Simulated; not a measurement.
# Tb2Sb2Cu2, PBE +U: a self-consistent calculation at fixed positions

Program: an electronic-structure code (development build), plane waves with its own PAW datasets. The cell is a known structure type with other elements put in, then strained and with its atoms displaced. It was generated, and needn't be a real material.

## Input

Lengths are in Å, energies in eV and positions fractional. Keys for the starting density, mixing and convergence are left out.

```yaml
crystal:
  lattice:
    - [4.414318, 0.018462, -0.065956]
    - [-2.191171, 3.876345, 0.026932]
    - [-0.12071, -0.012777, 8.599318]
  atoms:
    - { symbol: Tb, position: [0.9252, 0.951945, 0.006852] }
    - { symbol: Tb, position: [0.981276, 0.972602, 0.524046] }
    - { symbol: Sb, position: [0.322573, 0.688074, 0.713518] }
    - { symbol: Sb, position: [0.75368, 0.358163, 0.224577] }
    - { symbol: Cu, position: [0.366814, 0.73843, 0.227418] }
    - { symbol: Cu, position: [0.729221, 0.375124, 0.755177] }
kpoints:
  mp_grid: { grid: [5, 5, 2], shift: [0.5, 0.5, 0.0] }
magnetization:
  spin_polarized: true
scf:
  occupations: { method: fermi_dirac }
hamiltonian:
  pseudopotentials: { kind: paw }
  xc: pbe
  hubbard:
    projectors: all-electron-ortho-atomic
    sites:
      - { species: Cu, l: d, u_eff: 2.99 }
      - { species: Tb, l: f, u_eff: 6.66 }
basis:
  ecutwfc: 420
```

## Result

- Free energy: -46107.7088 eV per cell, -7684.6181 eV per atom (its zero depends on the PAW datasets)
- Energy extrapolated to zero smearing: -46107.6532 eV per cell
- Valence electrons: 106
- k-points at the start of the run: 26
- Spin: collinear
- Total spin moment of the cell: about 13.1 μB

Electrons near each atom are the smooth valence density's integral over a sphere (radii in Å: Tb 1.40, Sb 1.40, Cu 1.40). The spheres may overlap, only waves up to 11 Å⁻¹ are summed, and the values aren't ionic charges. The spin moments are the program's own, from other spheres that don't overlap.

| Atom | Electrons | Spin moment, μB |
|---|---|---|
| Tb 1 | 16.64 | 6.19 |
| Tb 2 | 16.63 | 6.17 |
| Sb 3 | 13.35 | -0.02 |
| Sb 4 | 13.32 | -0.02 |
| Cu 5 | 18.68 | 0.01 |
| Cu 6 | 18.65 | 0.01 |

Long-wave Fourier components of the smooth valence density, as its integral over the cell times exp(-iG·r), in electrons:

| h k l | d, Å | Re | Im |
|---|---|---|---|
| 0 0 1 | 8.597 | 2.43 | 1.87 |
| 0 0 2 | 4.298 | -25.3 | -17.7 |
| 0 1 0 | 3.885 | 2.91 | 12.7 |
| 1 0 0 | 3.851 | 8.13 | 12.8 |
| 1 -1 0 | 3.824 | -9.68 | 1.82 |
| 1 0 -1 | 3.550 | 6.46 | 1.67 |
| 0 1 -1 | 3.544 | -10.3 | 6.13 |
| 0 1 1 | 3.537 | 8.48 | -5.88 |
| 1 -1 -1 | 3.525 | -11.9 | -2.59 |
| 1 0 1 | 3.480 | -9.81 | 12.0 |
| 1 -1 1 | 3.463 | 8.74 | 5.26 |
| 1 0 -2 | 2.907 | 38.5 | 1.04 |
| 1 -1 -2 | 2.891 | 46.4 | -0.74 |
| 0 1 -2 | 2.886 | 33.1 | 2.10 |

This state isn't known to be the ground state. An open f shell has many self-consistent states, and a run often ends in a higher one.
